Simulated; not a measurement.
# Zn3Ta3Ga3, r2SCAN: a self-consistent calculation at fixed positions

Program: an electronic-structure code (development build), plane waves with its own PAW datasets. The cell is a known structure type with other elements put in, then strained and with its atoms displaced. It was generated, and needn't be a real material.

## Input

Lengths are in Å, energies in eV and positions fractional. Keys for the starting density, mixing and convergence are left out.

```yaml
crystal:
  lattice:
    - [3.486285, 5.96316, -0.021984]
    - [-3.502728, 5.972653, -0.024813]
    - [0.001724, -0.016467, 4.197926]
  atoms:
    - { symbol: Zn, position: [0.244149, 0.759015, 0.483463] }
    - { symbol: Zn, position: [0.749923, 0.999153, 0.48952] }
    - { symbol: Zn, position: [0.997763, 0.235825, 0.49935] }
    - { symbol: Ta, position: [0.562471, 0.437769, 0.989522] }
    - { symbol: Ta, position: [0.428758, 0.995287, 0.001497] }
    - { symbol: Ta, position: [0.004685, 0.565989, 0.987926] }
    - { symbol: Ga, position: [0.65876, 0.679194, 0.492442] }
    - { symbol: Ga, position: [0.327831, 0.342915, 0.511104] }
    - { symbol: Ga, position: [0.993604, 0.998103, 0.004108] }
kpoints:
  mp_grid: { grid: [3, 3, 4], shift: [0.5, 0.5, 0.5] }
magnetization:
  spin_polarized: false
scf:
  occupations: { method: gaussian, width: 0.2619 }
  lower_state_search: "off"
hamiltonian:
  pseudopotentials: { kind: paw }
  xc: r2scan
basis:
  ecutwfc: 500
```

## Result

- Free energy: -51177.6490 eV per cell, -5686.4054 eV per atom (its zero depends on the PAW datasets)
- Energy extrapolated to zero smearing: -51177.5354 eV per cell
- Valence electrons: 114
- k-points at the start of the run: 18
- Spin: not polarised

Electrons near each atom are the smooth valence density's integral over a sphere (radii in Å: Zn 1.40, Ta 1.40, Ga 1.40). The spheres may overlap, only waves up to 11 Å⁻¹ are summed, and the values aren't ionic charges.

| Atom | Electrons |
|---|---|
| Zn 1 | 11.22 |
| Zn 2 | 11.22 |
| Zn 3 | 11.16 |
| Ta 4 | 10.71 |
| Ta 5 | 10.72 |
| Ta 6 | 10.72 |
| Ga 7 | 12.15 |
| Ga 8 | 12.13 |
| Ga 9 | 12.07 |

Long-wave Fourier components of the smooth valence density, as its integral over the cell times exp(-iG·r), in electrons:

| h k l | d, Å | Re | Im |
|---|---|---|---|
| 0 1 0 | 6.038 | 3.57 | 1.58 |
| 1 0 0 | 6.024 | 2.17 | -0.74 |
| 1 1 0 | 5.968 | 3.32 | 0.43 |
| 0 0 1 | 4.198 | -13.3 | -0.56 |
| 1 -1 0 | 3.494 | 12.4 | 8.60 |
| 1 2 0 | 3.462 | 12.3 | 2.93 |
| 0 1 -1 | 3.454 | 0.82 | 1.98 |
| 2 1 0 | 3.454 | 12.4 | -4.67 |
| 1 0 -1 | 3.449 | 3.57 | 0.22 |
| 1 1 -1 | 3.446 | 4.44 | 1.40 |
| 0 1 1 | 3.439 | 4.57 | -2.33 |
| 1 0 1 | 3.439 | 4.49 | -0.19 |
| 1 1 1 | 3.421 | 3.01 | -1.07 |
| 0 2 0 | 3.019 | 6.88 | 1.26 |

This state isn't known to be the ground state.
